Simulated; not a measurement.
# Co2Ir2Nd, PBE: a self-consistent calculation at fixed positions

Program: an electronic-structure code (development build), plane waves with its own PAW datasets. The cell is a known structure type with other elements put in, then strained and with its atoms displaced. It was generated, and needn't be a real material.

## Input

Lengths are in Å, energies in eV and positions fractional. Keys for the starting density, mixing and convergence are left out.

```yaml
crystal:
  lattice:
    - [0.04356, 3.964723, 0.000911]
    - [3.922837, 0.04356, -0.086152]
    - [2.100282, 2.002903, -5.348235]
  atoms:
    - { symbol: Co, position: [0.777899, 0.228044, 0.514474] }
    - { symbol: Co, position: [0.301105, 0.692145, 0.503339] }
    - { symbol: Ir, position: [0.361475, 0.43272, 0.253516] }
    - { symbol: Ir, position: [0.622632, 0.644087, 0.736485] }
    - { symbol: Nd, position: [0.99317, 0.031014, 2.9e-05] }
kpoints:
  mp_grid: { grid: [5, 5, 4], shift: [0.0, 0.5, 0.5] }
magnetization:
  spin_polarized: false
scf:
  occupations: { method: fermi_dirac }
  lower_state_search: "off"
hamiltonian:
  pseudopotentials: { kind: paw }
  xc: pbe
basis:
  ecutwfc: 420
```

## Result

- Free energy: -41451.4717 eV per cell, -8290.2943 eV per atom (its zero depends on the PAW datasets)
- Energy extrapolated to zero smearing: -41451.1649 eV per cell
- Valence electrons: 82
- k-points at the start of the run: 50
- Spin: not polarised

Electrons near each atom are the smooth valence density's integral over a sphere (radii in Å: Co 1.39, Ir 1.40, Nd 1.40). The spheres may overlap, only waves up to 11 Å⁻¹ are summed, and the values aren't ionic charges.

| Atom | Electrons |
|---|---|
| Co 1 | 17.39 |
| Co 2 | 17.68 |
| Ir 3 | 16.32 |
| Ir 4 | 16.36 |
| Nd 5 | 11.58 |

Long-wave Fourier components of the smooth valence density, as its integral over the cell times exp(-iG·r), in electrons:

| h k l | d, Å | Re | Im |
|---|---|---|---|
| 0 0 1 | 5.302 | -21.4 | 1.66 |
| 0 1 1 | 3.730 | -1.16 | 2.03 |
| 1 0 0 | 3.715 | -9.85 | 0.04 |
| 1 0 1 | 3.712 | -7.14 | -1.29 |
| 0 1 0 | 3.625 | -12.9 | 2.05 |
| 1 1 1 | 2.818 | -0.17 | -2.55 |
| 1 -1 0 | 2.757 | 1.94 | 17.9 |
| 0 1 2 | 2.684 | 15.9 | -4.32 |
| 0 0 2 | 2.651 | 11.6 | -3.72 |
| 1 0 -1 | 2.640 | 21.1 | -0.02 |
| 1 0 2 | 2.636 | 18.3 | 1.71 |
| 0 1 -1 | 2.569 | 17.3 | -3.38 |
| 1 1 2 | 2.521 | 24.3 | -2.84 |
| 1 -1 -1 | 2.478 | 21.3 | -9.14 |

This state isn't known to be the ground state.
